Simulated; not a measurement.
# Hg2La2Cs2Se6, PBE: a self-consistent calculation at fixed positions

Program: an electronic-structure code (development build), plane waves with its own PAW datasets. The cell is strained, with displaced atoms. It was generated, and needn't be a real material.

## Input

Lengths are in Å, energies in eV and positions fractional. Keys for the starting density, mixing and convergence are left out.

```yaml
crystal:
  lattice:
    - [4.432566, 0.000292, -0.001387]
    - [2.215761, -7.921651, -0.001253]
    - [0.003595, -0.000812, -11.4886]
  atoms:
    - { symbol: Hg, position: [0.484331, 0.072515, 0.738292] }
    - { symbol: Hg, position: [0.524952, 0.889887, 0.23005] }
    - { symbol: La, position: [0.022287, 0.984952, 0.011203] }
    - { symbol: La, position: [0.983158, 0.014317, 0.508182] }
    - { symbol: Cs, position: [0.751439, 0.488756, 0.753138] }
    - { symbol: Cs, position: [0.299779, 0.487119, 0.239868] }
    - { symbol: Se, position: [0.377193, 0.258711, 0.950566] }
    - { symbol: Se, position: [0.628355, 0.751306, 0.441068] }
    - { symbol: Se, position: [0.688746, 0.740755, 0.062501] }
    - { symbol: Se, position: [0.393041, 0.282011, 0.549797] }
    - { symbol: Se, position: [0.038558, 0.876368, 0.759224] }
    - { symbol: Se, position: [0.952348, 0.118367, 0.252038] }
kpoints:
  mp_grid: { grid: [4, 3, 2], shift: [0.5, 0.5, 0.5] }
magnetization:
  spin_polarized: false
scf:
  occupations: { method: fermi_dirac }
  lower_state_search: "off"
hamiltonian:
  pseudopotentials: { kind: paw }
  xc: pbe
basis:
  ecutwfc: 420
```

## Result

- Free energy: -84297.5583 eV per cell, -7024.7965 eV per atom (its zero depends on the PAW datasets)
- Energy extrapolated to zero smearing: -84297.5582 eV per cell
- Valence electrons: 176
- k-points at the start of the run: 12
- Spin: not polarised

Electrons near each atom are the smooth valence density's integral over a sphere (radii in Å: Hg 1.40, La 1.40, Cs 1.40, Se 1.40). The spheres may overlap, only waves up to 11 Å⁻¹ are summed, and the values aren't ionic charges.

| Atom | Electrons |
|---|---|
| Hg 1 | 18.59 |
| Hg 2 | 18.76 |
| La 3 | 8.18 |
| La 4 | 8.14 |
| Cs 5 | 6.70 |
| Cs 6 | 6.70 |
| Se 7 | 14.95 |
| Se 8 | 14.99 |
| Se 9 | 15.28 |
| Se 10 | 14.97 |
| Se 11 | 15.05 |
| Se 12 | 15.04 |

Long-wave Fourier components of the smooth valence density, as its integral over the cell times exp(-iG·r), in electrons:

| h k l | d, Å | Re | Im |
|---|---|---|---|
| 0 0 1 | 11.489 | 2.23 | -2.16 |
| 0 1 0 | 7.922 | 51.5 | 3.14 |
| 0 1 1 | 6.522 | 20.4 | 4.59 |
| 0 1 -1 | 6.521 | -17.3 | 2.78 |
| 0 0 2 | 5.744 | -15.3 | -7.77 |
| 0 1 2 | 4.651 | -23.7 | -7.78 |
| 0 1 -2 | 4.650 | -26.0 | -1.30 |
| 1 0 0 | 4.269 | -28.3 | 5.98 |
| 1 1 0 | 4.269 | -26.8 | 5.22 |
| 1 0 1 | 4.002 | 18.7 | 0.40 |
| 1 1 1 | 4.002 | -31.9 | 1.11 |
| 1 0 -1 | 4.001 | -10.2 | -0.51 |
| 1 1 -1 | 4.000 | 22.9 | -0.33 |
| 0 2 0 | 3.961 | -15.9 | 9.42 |

This state isn't known to be the ground state.
